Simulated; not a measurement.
# LaSb2, PBE: a self-consistent calculation at fixed positions

Program: an electronic-structure code (development build), plane waves with its own PAW datasets. The cell is a known structure type with other elements put in, at an estimated volume. It was generated, and needn't be a real material.

## Input

Lengths are in Å, energies in eV and positions fractional. Keys for the starting density, mixing and convergence are left out.

```yaml
crystal:
  lattice:
    - [2.546941, 4.411426, 0.0]
    - [-2.546941, 4.411426, 0.0]
    - [0.0, 0.0, 3.739759]
  atoms:
    - { symbol: La, position: [0.0, 0.0, 0.0] }
    - { symbol: Sb, position: [0.3333, 0.3334, 0.5] }
    - { symbol: Sb, position: [0.6666, 0.6667, 0.5] }
kpoints:
  mp_grid: { grid: [4, 4, 5], shift: [0.0, 0.0, 0.0] }
magnetization:
  spin_polarized: false
scf:
  occupations: { method: fermi_dirac }
  lower_state_search: "off"
hamiltonian:
  pseudopotentials: { kind: paw }
  xc: pbe
basis:
  ecutwfc: 420
```

## Result

- Free energy: -19220.7249 eV per cell, -6406.9083 eV per atom (its zero depends on the PAW datasets)
- Energy extrapolated to zero smearing: -19220.6995 eV per cell
- Valence electrons: 41
- k-points at the start of the run: 21
- Spin: not polarised

Electrons near each atom are the smooth valence density's integral over a sphere (radii in Å: La 1.40, Sb 1.40). The spheres may overlap, only waves up to 11 Å⁻¹ are summed, and the values aren't ionic charges.

| Atom | Electrons |
|---|---|
| La 1 | 8.22 |
| Sb 2 | 13.17 |
| Sb 3 | 13.17 |

Long-wave Fourier components of the smooth valence density, as its integral over the cell times exp(-iG·r), in electrons:

| h k l | d, Å | Re | Im |
|---|---|---|---|
| 0 1 0 | 4.411 | -4.89 | 0.00 |
| 1 0 0 | 4.411 | -4.89 | 0.00 |
| 1 1 0 | 4.411 | -4.89 | 0.00 |
| 0 0 1 | 3.740 | -15.4 | 0.00 |
| 0 1 1 | 2.853 | 12.1 | 0.00 |
| 0 1 -1 | 2.853 | 12.1 | 0.00 |
| 1 0 1 | 2.853 | 12.1 | 0.00 |
| 1 0 -1 | 2.853 | 12.1 | 0.00 |
| 1 1 1 | 2.853 | 12.1 | 0.00 |
| 1 1 -1 | 2.853 | 12.1 | 0.00 |
| 1 -1 0 | 2.547 | 18.1 | 0.01 |
| 1 2 0 | 2.547 | 18.1 | 0.00 |
| 2 1 0 | 2.547 | 18.1 | 0.00 |
| 0 2 0 | 2.206 | -4.59 | 0.00 |

This state isn't known to be the ground state.
